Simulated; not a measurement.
# SeCs2As6, r2SCAN: a self-consistent calculation at fixed positions

Program: an electronic-structure code (development build), plane waves with its own PAW datasets. The cell is a known structure type with other elements put in, at an estimated volume, with no exact symmetry. It was generated, and needn't be a real material.

## Input

Lengths are in Å, energies in eV and positions fractional. Keys for the starting density, mixing and convergence are left out.

```yaml
crystal:
  lattice:
    - [-0.00714621, 4.78641485, 4.76986894]
    - [4.7965634, 0.00138425, 4.76133848]
    - [4.83319032, 4.81451032, -0.03524267]
  atoms:
    - { symbol: Se, position: [0.006136, 0.993017, 0.995601] }
    - { symbol: Cs, position: [0.242078, 0.265722, 0.227945] }
    - { symbol: Cs, position: [0.751472, 0.755221, 0.739508] }
    - { symbol: As, position: [0.784639, 0.217552, 0.250008] }
    - { symbol: As, position: [0.225403, 0.754995, 0.24407] }
    - { symbol: As, position: [0.243223, 0.758193, 0.762033] }
    - { symbol: As, position: [0.761333, 0.250405, 0.769235] }
    - { symbol: As, position: [0.214274, 0.217334, 0.781] }
    - { symbol: As, position: [0.760206, 0.762828, 0.246508] }
kpoints:
  mp_grid: { grid: [3, 3, 3], shift: [0.0, 0.5, 0.0] }
magnetization:
  spin_polarized: true
scf:
  occupations: { method: fermi_dirac }
hamiltonian:
  pseudopotentials: { kind: paw }
  xc: r2scan
basis:
  ecutwfc: 500
```

## Result

- Free energy: -46027.7956 eV per cell, -5114.1995 eV per atom (its zero depends on the PAW datasets)
- Energy extrapolated to zero smearing: -46027.6695 eV per cell
- Valence electrons: 124
- k-points at the start of the run: 14
- Spin: collinear, with every site's spin moment under 0.01 μB

Electrons near each atom are the smooth valence density's integral over a sphere (radii in Å: Se 1.40, Cs 1.40, As 1.40). The spheres may overlap, only waves up to 11 Å⁻¹ are summed, and the values aren't ionic charges.

| Atom | Electrons |
|---|---|
| Se 1 | 16.38 |
| Cs 2 | 6.78 |
| Cs 3 | 6.78 |
| As 4 | 13.97 |
| As 5 | 14.04 |
| As 6 | 14.03 |
| As 7 | 14.00 |
| As 8 | 14.28 |
| As 9 | 13.98 |

Long-wave Fourier components of the smooth valence density, as its integral over the cell times exp(-iG·r), in electrons:

| h k l | d, Å | Re | Im |
|---|---|---|---|
| 0 0 1 | 5.582 | 20.3 | 0.07 |
| 1 0 0 | 5.538 | 24.4 | -0.39 |
| 1 1 1 | 5.527 | 23.7 | 0.60 |
| 0 1 0 | 5.525 | 20.9 | 1.15 |
| 0 1 1 | 4.818 | 27.3 | -2.50 |
| 1 0 1 | 4.800 | 27.3 | -4.80 |
| 1 1 0 | 4.783 | 28.3 | -2.52 |
| 1 1 2 | 3.411 | -1.92 | 4.34 |
| 1 0 -1 | 3.410 | -1.43 | -2.01 |
| 0 1 -1 | 3.397 | -1.94 | -2.24 |
| 1 -1 0 | 3.390 | -1.54 | 2.21 |
| 1 2 1 | 3.379 | -1.44 | -2.91 |
| 2 1 1 | 3.379 | -0.77 | -5.74 |
| 0 1 2 | 2.916 | 10.6 | 0.57 |

This state isn't known to be the ground state.
